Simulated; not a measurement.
# Ce2As2Cd2O2, PBE: a self-consistent calculation at fixed positions

Program: an electronic-structure code (development build), plane waves with its own PAW datasets. The cell is strained, with displaced atoms. It was generated, and needn't be a real material.

## Input

Lengths are in Å, energies in eV and positions fractional. Keys for the starting density, mixing and convergence are left out.

```yaml
crystal:
  lattice:
    - [4.174217, 0.019306, 0.029063]
    - [0.019306, 4.178703, 0.034529]
    - [0.063606, 0.075568, 8.982118]
  atoms:
    - { symbol: Ce, position: [0.234319, 0.262277, 0.110445] }
    - { symbol: Ce, position: [0.716255, 0.748865, 0.885317] }
    - { symbol: As, position: [0.247989, 0.223771, 0.691588] }
    - { symbol: As, position: [0.699868, 0.761092, 0.303586] }
    - { symbol: Cd, position: [0.703933, 0.229945, 0.502183] }
    - { symbol: Cd, position: [0.237988, 0.755052, 0.507744] }
    - { symbol: O, position: [0.718465, 0.256439, 0.005424] }
    - { symbol: O, position: [0.249297, 0.773767, 0.009546] }
kpoints:
  mp_grid: { grid: [4, 4, 2], shift: [0.5, 0.0, 0.0] }
magnetization:
  spin_polarized: false
scf:
  occupations: { method: fermi_dirac }
  lower_state_search: "off"
hamiltonian:
  pseudopotentials: { kind: paw }
  xc: pbe
basis:
  ecutwfc: 420
```

## Result

- Free energy: -40515.0910 eV per cell, -5064.3864 eV per atom (its zero depends on the PAW datasets)
- Energy extrapolated to zero smearing: -40514.8244 eV per cell
- Valence electrons: 106
- k-points at the start of the run: 16
- Spin: not polarised

Electrons near each atom are the smooth valence density's integral over a sphere (radii in Å: Ce 1.40, As 1.40, Cd 1.40, O 0.95). The spheres may overlap, only waves up to 11 Å⁻¹ are summed, and the values aren't ionic charges.

| Atom | Electrons |
|---|---|
| Ce 1 | 9.48 |
| Ce 2 | 9.42 |
| As 3 | 14.19 |
| As 4 | 14.10 |
| Cd 5 | 18.90 |
| Cd 6 | 18.90 |
| O 7 | 5.73 |
| O 8 | 5.74 |

Long-wave Fourier components of the smooth valence density, as its integral over the cell times exp(-iG·r), in electrons:

| h k l | d, Å | Re | Im |
|---|---|---|---|
| 0 0 1 | 8.980 | -20.0 | 0.68 |
| 0 0 2 | 4.490 | 26.9 | -3.55 |
| 0 1 0 | 4.178 | 5.33 | 0.22 |
| 1 0 0 | 4.174 | -8.76 | -1.44 |
| 0 1 1 | 3.812 | 9.69 | 1.34 |
| 1 0 1 | 3.805 | 16.3 | 3.06 |
| 1 0 -1 | 3.765 | -10.6 | -1.47 |
| 0 1 -1 | 3.764 | -16.1 | -1.30 |
| 0 1 2 | 3.084 | -20.8 | -1.27 |
| 1 0 2 | 3.079 | -25.0 | -4.29 |
| 1 0 -2 | 3.036 | 21.8 | 2.64 |
| 0 1 -2 | 3.034 | 21.9 | -0.25 |
| 0 0 3 | 2.994 | -5.06 | 1.84 |
| 1 1 0 | 2.966 | 5.99 | 0.76 |

This state isn't known to be the ground state.
